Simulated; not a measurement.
# Cs2B2O6, PBE: a self-consistent calculation at fixed positions

Program: an electronic-structure code (development build), plane waves with its own PAW datasets. The cell is a known structure type with other elements put in, at an estimated volume. It was generated, and needn't be a real material.

## Input

Lengths are in Å, energies in eV and positions fractional. Keys for the starting density, mixing and convergence are left out.

```yaml
crystal:
  lattice:
    - [5.881491, 0.0, 0.0]
    - [0.0, 5.182201, 0.0]
    - [0.0, 0.0, 5.015944]
  atoms:
    - { symbol: Cs, position: [0.0, 0.5, 0.59] }
    - { symbol: Cs, position: [0.5, 0.0, 0.41] }
    - { symbol: B, position: [0.0, 0.0, 0.0] }
    - { symbol: B, position: [0.5, 0.5, 0.0] }
    - { symbol: O, position: [0.18, 0.0, 0.88] }
    - { symbol: O, position: [0.82, 0.0, 0.88] }
    - { symbol: O, position: [0.68, 0.5, 0.12] }
    - { symbol: O, position: [0.32, 0.5, 0.12] }
    - { symbol: O, position: [0.0, 0.0, 0.24] }
    - { symbol: O, position: [0.5, 0.5, 0.76] }
kpoints:
  mp_grid: { grid: [3, 4, 4], shift: [0.0, 0.5, 0.0] }
magnetization:
  spin_polarized: false
scf:
  occupations: { method: fermi_dirac }
  lower_state_search: "off"
hamiltonian:
  pseudopotentials: { kind: paw }
  xc: pbe
basis:
  ecutwfc: 420
```

## Result

- Free energy: -15052.6285 eV per cell, -1505.2629 eV per atom (its zero depends on the PAW datasets)
- Energy extrapolated to zero smearing: -15052.5755 eV per cell
- Valence electrons: 60
- k-points at the start of the run: 12
- Spin: not polarised

Electrons near each atom are the smooth valence density's integral over a sphere (radii in Å: Cs 1.40, B 1.15, O 0.95). The spheres may overlap, only waves up to 11 Å⁻¹ are summed, and the values aren't ionic charges.

| Atom | Electrons |
|---|---|
| Cs 1 | 6.72 |
| Cs 2 | 6.72 |
| B 3 | 7.85 |
| B 4 | 7.85 |
| O 5 | 5.82 |
| O 6 | 5.82 |
| O 7 | 5.82 |
| O 8 | 5.82 |
| O 9 | 5.85 |
| O 10 | 5.85 |

Long-wave Fourier components of the smooth valence density, as its integral over the cell times exp(-iG·r), in electrons:

| h k l | d, Å | Re | Im |
|---|---|---|---|
| 0 0 1 | 5.016 | 10.9 | 0.00 |
| 1 1 0 | 3.888 | 13.1 | 0.00 |
| 1 -1 0 | 3.888 | 13.1 | 0.00 |
| 1 0 1 | 3.817 | 0.00 | 0.48 |
| 1 0 -1 | 3.817 | 0.00 | -0.48 |
| 0 1 1 | 3.604 | 0.00 | -0.69 |
| 0 1 -1 | 3.604 | 0.00 | 0.69 |
| 1 1 1 | 3.073 | 14.1 | 0.00 |
| 1 1 -1 | 3.073 | 14.1 | 0.00 |
| 1 -1 1 | 3.073 | 14.1 | 0.00 |
| 1 -1 -1 | 3.073 | 14.1 | 0.00 |
| 2 0 0 | 2.941 | 5.86 | 0.00 |
| 0 2 0 | 2.591 | 29.9 | 0.00 |
| 2 0 1 | 2.537 | -8.22 | 0.00 |

This state isn't known to be the ground state.
